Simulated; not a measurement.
# Mg2Pd4Tb4, PBE: a self-consistent calculation at fixed positions

Program: an electronic-structure code (development build), plane waves with its own PAW datasets. The cell matches entry 1536959 of the Crystallography Open Database, at 0.981 times its volume per atom.

## Input

Lengths are in Å, energies in eV and positions fractional. Keys for the starting density, mixing and convergence are left out.

```yaml
crystal:
  lattice:
    - [7.577775, 0.0, 0.0]
    - [0.0, 7.577775, 0.0]
    - [0.0, 0.0, 3.781633]
  atoms:
    - { symbol: Mg, position: [0.0, 0.0, 0.0] }
    - { symbol: Mg, position: [0.5, 0.5, 0.0] }
    - { symbol: Pd, position: [0.36806, 0.86806, 0.0] }
    - { symbol: Pd, position: [0.13194, 0.36806, 0.0] }
    - { symbol: Pd, position: [0.63194, 0.13194, 0.0] }
    - { symbol: Pd, position: [0.86806, 0.63194, 0.0] }
    - { symbol: Tb, position: [0.16867, 0.66867, 0.5] }
    - { symbol: Tb, position: [0.33133, 0.16867, 0.5] }
    - { symbol: Tb, position: [0.83133, 0.33133, 0.5] }
    - { symbol: Tb, position: [0.66867, 0.83133, 0.5] }
kpoints:
  mp_grid: { grid: [3, 3, 5], shift: [0.5, 0.5, 0.5] }
magnetization:
  spin_polarized: false
scf:
  occupations: { method: fermi_dirac }
  lower_state_search: "off"
hamiltonian:
  pseudopotentials: { kind: paw }
  xc: pbe
basis:
  ecutwfc: 420
```

## Result

- Free energy: -71500.8207 eV per cell, -7150.0821 eV per atom (its zero depends on the PAW datasets)
- Energy extrapolated to zero smearing: -71499.1452 eV per cell
- Valence electrons: 168
- k-points at the start of the run: 9
- Spin: not polarised

Electrons near each atom are the smooth valence density's integral over a sphere (radii in Å: Mg 1.40, Pd 1.40, Tb 1.40). The spheres may overlap, only waves up to 11 Å⁻¹ are summed, and the values aren't ionic charges.

| Atom | Electrons |
|---|---|
| Mg 1 | 8.95 |
| Mg 2 | 8.95 |
| Pd 3 | 17.39 |
| Pd 4 | 17.39 |
| Pd 5 | 17.39 |
| Pd 6 | 17.39 |
| Tb 7 | 16.93 |
| Tb 8 | 16.93 |
| Tb 9 | 16.93 |
| Tb 10 | 16.93 |

Long-wave Fourier components of the smooth valence density, as its integral over the cell times exp(-iG·r), in electrons:

| h k l | d, Å | Re | Im |
|---|---|---|---|
| 1 1 0 | 5.358 | -26.2 | 0.00 |
| 1 -1 0 | 5.358 | -26.2 | 0.00 |
| 0 2 0 | 3.789 | -17.5 | 0.00 |
| 2 0 0 | 3.789 | -17.5 | 0.00 |
| 0 0 1 | 3.782 | 15.9 | 0.00 |
| 1 2 0 | 3.389 | -0.35 | 0.00 |
| 1 -2 0 | 3.389 | 0.35 | 0.00 |
| 2 1 0 | 3.389 | 0.35 | 0.00 |
| 2 -1 0 | 3.389 | -0.35 | 0.00 |
| 1 1 1 | 3.090 | 4.03 | 0.00 |
| 1 1 -1 | 3.090 | 4.03 | 0.00 |
| 1 -1 1 | 3.090 | 4.03 | 0.00 |
| 1 -1 -1 | 3.090 | 4.03 | 0.00 |
| 2 2 0 | 2.679 | 25.3 | 0.00 |

This state isn't known to be the ground state.
